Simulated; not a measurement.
# CrNi, PBEsol with spin-orbit coupling: a self-consistent calculation at fixed positions

Program: an electronic-structure code (development build), plane waves with its own PAW datasets. The cell is a known structure type with other elements put in, at an estimated volume. It was generated, and needn't be a real material.

## Input

Lengths are in Å, energies in eV and positions fractional. Keys for the starting density, mixing and convergence are left out.

```yaml
crystal:
  lattice:
    - [2.54766946, 0.0, 0.0]
    - [-1.27383473, 2.20634647, 0.0]
    - [0.0, 0.0, 4.12722452]
  atoms:
    - { symbol: Cr, position: [0.333333333, 0.666666667, 0.25], spin: 1.69, spin_axis: [0.0, 0.0, 1.0] }
    - { symbol: Ni, position: [0.666666667, 0.333333333, 0.75], spin: 1.12, spin_axis: [0.86603, 0.0, 0.5] }
kpoints:
  mp_grid: { grid: [8, 8, 4], shift: [0.0, 0.0, 0.5] }
magnetization:
  noncollinear: true
  spin_orbit: true
scf:
  occupations: { method: fermi_dirac, width: 0.0738 }
hamiltonian:
  pseudopotentials: { kind: paw_fr }
  xc: pbesol
basis:
  ecutwfc: 420
```

## Result

The moments were held by a constraint that the input above leaves out: spin_locking {"lock_directions": true}.

- Free energy: -9154.3091 eV per cell, -4577.1546 eV per atom (its zero depends on the PAW datasets)
- Energy extrapolated to zero smearing: -9154.2816 eV per cell
- Valence electrons: 32
- k-points at the start of the run: 144
- Spin: spinor wavefunctions, with every site's spin moment under 0.01 μB

Electrons near each atom are the smooth valence density's integral over a sphere (radii in Å: Cr 1.40, Ni 1.38). The spheres may overlap, only waves up to 11 Å⁻¹ are summed, and the values aren't ionic charges.

| Atom | Electrons |
|---|---|
| Cr 1 | 13.78 |
| Ni 2 | 17.99 |

Long-wave Fourier components of the smooth valence density, as its integral over the cell times exp(-iG·r), in electrons:

| h k l | d, Å | Re | Im |
|---|---|---|---|
| 0 0 1 | 4.127 | 0.00 | 4.21 |
| 1 0 0 | 2.206 | -9.23 | 3.50 |
| 1 -1 0 | 2.206 | -9.23 | -3.50 |
| 0 1 0 | 2.206 | -9.23 | -3.50 |
| 0 0 2 | 2.064 | -17.5 | 0.00 |
| 1 0 1 | 1.946 | -14.3 | -1.93 |
| 1 0 -1 | 1.946 | 14.3 | 1.93 |
| 1 -1 1 | 1.946 | 14.3 | -1.93 |
| 1 -1 -1 | 1.946 | -14.3 | 1.93 |
| 0 1 1 | 1.946 | 14.3 | -1.93 |
| 0 1 -1 | 1.946 | -14.3 | 1.93 |
| 1 0 2 | 1.507 | 6.17 | -2.88 |
| 1 0 -2 | 1.507 | 6.17 | -2.88 |
| 1 -1 2 | 1.507 | 6.17 | 2.88 |
